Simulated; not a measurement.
# IrMn3N, PBE: a self-consistent calculation at fixed positions

Program: an electronic-structure code (development build), plane waves with its own PAW datasets. The cell is a known structure type with other elements put in, then strained and with its atoms displaced. It was generated, and needn't be a real material.

## Input

Lengths are in Å, energies in eV and positions fractional. Keys for the starting density, mixing and convergence are left out.

```yaml
crystal:
  lattice:
    - [3.971261, 0.002116, -0.002309]
    - [0.002116, 3.969786, -0.000135]
    - [-0.002309, -0.000135, 3.994575]
  atoms:
    - { symbol: Ir, position: [0.004092, 0.998907, 0.991628] }
    - { symbol: Mn, position: [0.014179, 0.49765, 0.501738] }
    - { symbol: Mn, position: [0.498433, 0.006067, 0.49381] }
    - { symbol: Mn, position: [0.500605, 0.494202, 0.004702] }
    - { symbol: "N", position: [0.502858, 0.501216, 0.498406] }
kpoints:
  mp_grid: { grid: [5, 5, 5], shift: [0.5, 0.0, 0.5] }
magnetization:
  spin_polarized: false
scf:
  occupations: { method: fermi_dirac }
  lower_state_search: "off"
hamiltonian:
  pseudopotentials: { kind: paw }
  xc: pbe
basis:
  ecutwfc: 420
```

## Result

- Free energy: -24015.4063 eV per cell, -4803.0813 eV per atom (its zero depends on the PAW datasets)
- Energy extrapolated to zero smearing: -24015.2613 eV per cell
- Valence electrons: 67
- k-points at the start of the run: 63
- Spin: not polarised

Electrons near each atom are the smooth valence density's integral over a sphere (radii in Å: Ir 1.40, Mn 1.40, N 1.02). The spheres may overlap, only waves up to 11 Å⁻¹ are summed, and the values aren't ionic charges.

| Atom | Electrons |
|---|---|
| Ir 1 | 15.76 |
| Mn 2 | 14.80 |
| Mn 3 | 14.80 |
| Mn 4 | 14.77 |
| N 5 | 5.05 |

Long-wave Fourier components of the smooth valence density, as its integral over the cell times exp(-iG·r), in electrons:

| h k l | d, Å | Re | Im |
|---|---|---|---|
| 0 0 1 | 3.995 | -3.49 | -0.08 |
| 1 0 0 | 3.971 | -3.53 | -1.40 |
| 0 1 0 | 3.970 | -3.48 | -0.96 |
| 1 0 -1 | 2.818 | 2.42 | -0.58 |
| 0 1 -1 | 2.816 | 2.45 | -0.12 |
| 0 1 1 | 2.816 | 2.40 | 0.53 |
| 1 0 1 | 2.815 | 2.45 | 2.06 |
| 1 1 0 | 2.809 | 2.42 | 1.11 |
| 1 -1 0 | 2.806 | 2.45 | -0.17 |
| 1 1 -1 | 2.299 | 30.0 | -1.00 |
| 1 -1 -1 | 2.297 | 30.0 | -1.35 |
| 1 1 1 | 2.297 | 30.0 | -0.34 |
| 1 -1 1 | 2.295 | 29.9 | -0.69 |
| 0 0 2 | 1.997 | 30.0 | 0.60 |

This state isn't known to be the ground state.
